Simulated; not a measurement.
# Cu4Si2Mg2S8, a composed functional: a self-consistent calculation at fixed positions

Program: an electronic-structure code (development build), plane waves with its own PAW datasets. The cell is strained, with displaced atoms. It was generated, and needn't be a real material.

## Input

Lengths are in Å, energies in eV and positions fractional. Keys for the starting density, mixing and convergence are left out.

```yaml
crystal:
  lattice:
    - [7.491436, -0.021632, 0.142753]
    - [-0.018443, 6.61836, -0.101042]
    - [0.11663, -0.096827, 6.33208]
  atoms:
    - { symbol: Cu, position: [0.242204, 0.185381, 0.488968] }
    - { symbol: Cu, position: [0.248437, 0.817648, 0.99691] }
    - { symbol: Cu, position: [0.74915, 0.175245, 0.498509] }
    - { symbol: Cu, position: [0.759355, 0.816544, 0.990962] }
    - { symbol: Si, position: [0.007573, 0.319411, 0.000715] }
    - { symbol: Si, position: [0.507851, 0.6842, 0.50891] }
    - { symbol: Mg, position: [0.993685, 0.647226, 0.497686] }
    - { symbol: Mg, position: [0.512875, 0.339756, 0.979131] }
    - { symbol: S, position: [0.22553, 0.166924, 0.119986] }
    - { symbol: S, position: [0.26337, 0.833664, 0.634209] }
    - { symbol: S, position: [0.772838, 0.172278, 0.113658] }
    - { symbol: S, position: [0.725004, 0.849258, 0.632048] }
    - { symbol: S, position: [0.009061, 0.312555, 0.658071] }
    - { symbol: S, position: [0.487536, 0.702629, 0.145872] }
    - { symbol: S, position: [0.99884, 0.635215, 0.103596] }
    - { symbol: S, position: [0.503203, 0.358493, 0.594206] }
kpoints:
  mp_grid: { grid: [3, 3, 3], shift: [0.0, 0.0, 0.5] }
magnetization:
  spin_polarized: false
scf:
  occupations: { method: fermi_dirac, width: 0.0162 }
  lower_state_search: "off"
hamiltonian:
  pseudopotentials: { kind: paw }
  xc: { exchange: { pbe: 0.45, rpw86: 0.55 }, correlation: lyp }
basis:
  ecutwfc: 420
```

## Result

- Free energy: -39011.2405 eV per cell, -2438.2025 eV per atom (its zero depends on the PAW datasets)
- Energy extrapolated to zero smearing: -39011.2405 eV per cell
- Valence electrons: 152
- k-points at the start of the run: 14
- Spin: not polarised

Electrons near each atom are the smooth valence density's integral over a sphere (radii in Å: Cu 1.40, Si 1.40, Mg 1.40, S 1.32). The spheres may overlap, only waves up to 11 Å⁻¹ are summed, and the values aren't ionic charges.

| Atom | Electrons |
|---|---|
| Cu 1 | 18.68 |
| Cu 2 | 18.76 |
| Cu 3 | 18.62 |
| Cu 4 | 18.62 |
| Si 5 | 4.06 |
| Si 6 | 3.72 |
| Mg 7 | 8.99 |
| Mg 8 | 8.98 |
| S 9 | 5.56 |
| S 10 | 5.48 |
| S 11 | 5.54 |
| S 12 | 5.56 |
| S 13 | 5.62 |
| S 14 | 5.49 |
| S 15 | 5.56 |
| S 16 | 5.52 |

Long-wave Fourier components of the smooth valence density, as its integral over the cell times exp(-iG·r), in electrons:

| h k l | d, Å | Re | Im |
|---|---|---|---|
| 1 0 0 | 7.487 | 2.35 | 0.46 |
| 0 1 0 | 6.616 | 17.5 | -0.46 |
| 0 0 1 | 6.327 | 0.84 | 1.82 |
| 1 -1 0 | 4.970 | -0.51 | -5.56 |
| 1 1 0 | 4.946 | -0.20 | 6.88 |
| 1 0 1 | 4.924 | -9.62 | -0.93 |
| 1 0 -1 | 4.746 | -6.01 | 0.96 |
| 0 1 -1 | 4.644 | 1.54 | 43.2 |
| 0 1 1 | 4.505 | -1.30 | 42.9 |
| 1 -1 1 | 4.002 | 4.32 | -2.31 |
| 1 1 1 | 3.900 | 5.62 | 0.84 |
| 1 1 -1 | 3.893 | 8.84 | -1.07 |
| 1 -1 -1 | 3.821 | 4.62 | -2.91 |
| 2 0 0 | 3.744 | -44.4 | -1.64 |

This state isn't known to be the ground state.
